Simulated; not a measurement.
# Zn4Tb2, r2SCAN: a self-consistent calculation at fixed positions

Program: an electronic-structure code (development build), plane waves with its own PAW datasets. The cell is a known structure type with other elements put in, at an estimated volume. It was generated, and needn't be a real material.

## Input

Lengths are in Å, energies in eV and positions fractional. Keys for the starting density, mixing and convergence are left out.

```yaml
crystal:
  lattice:
    - [-2.289924, 3.589597, 3.924329]
    - [4.579848, 0.0, 0.0]
    - [2.289924, 3.589597, -3.924329]
  atoms:
    - { symbol: Zn, position: [0.205, 0.167, 0.871] }
    - { symbol: Zn, position: [0.629, 0.167, 0.295] }
    - { symbol: Zn, position: [0.795, 0.833, 0.129] }
    - { symbol: Zn, position: [0.371, 0.833, 0.705] }
    - { symbol: Tb, position: [0.81, 0.56, 0.69] }
    - { symbol: Tb, position: [0.19, 0.44, 0.31] }
kpoints:
  mp_grid: { grid: [4, 5, 4], shift: [0.0, 0.5, 0.0] }
magnetization:
  spin_polarized: false
scf:
  occupations: { method: fermi_dirac }
  lower_state_search: standard
hamiltonian:
  pseudopotentials: { kind: paw }
  xc: r2scan
basis:
  ecutwfc: 500
```

## Result

- Free energy: -33207.4339 eV per cell, -5534.5723 eV per atom (its zero depends on the PAW datasets)
- Energy extrapolated to zero smearing: -33207.2685 eV per cell
- Valence electrons: 86
- k-points at the start of the run: 27
- Spin: not polarised

Electrons near each atom are the smooth valence density's integral over a sphere (radii in Å: Zn 1.40, Tb 1.40). The spheres may overlap, only waves up to 11 Å⁻¹ are summed, and the values aren't ionic charges.

| Atom | Electrons |
|---|---|
| Zn 1 | 11.27 |
| Zn 2 | 11.27 |
| Zn 3 | 11.27 |
| Zn 4 | 11.27 |
| Tb 5 | 16.75 |
| Tb 6 | 16.75 |

Long-wave Fourier components of the smooth valence density, as its integral over the cell times exp(-iG·r), in electrons:

| h k l | d, Å | Re | Im |
|---|---|---|---|
| 0 0 1 | 5.297 | -2.91 | 0.00 |
| 1 0 0 | 5.297 | 2.91 | 0.00 |
| 0 1 0 | 3.956 | -6.41 | 0.00 |
| 1 -1 -1 | 3.956 | -6.41 | 0.00 |
| 1 0 -1 | 3.924 | 0.64 | 0.00 |
| 1 0 1 | 3.590 | 6.90 | 0.00 |
| 0 1 -1 | 2.752 | 21.3 | 0.00 |
| 1 1 0 | 2.752 | -21.3 | 0.00 |
| 1 -1 -2 | 2.752 | 21.3 | 0.00 |
| 2 -1 -1 | 2.752 | -21.3 | 0.00 |
| 2 -1 0 | 2.658 | 33.4 | 0.00 |
| 0 1 2 | 2.658 | 33.4 | 0.00 |
| 1 1 1 | 2.658 | 33.4 | 0.00 |
| 1 -1 1 | 2.658 | 33.4 | 0.00 |

This state isn't known to be the ground state.
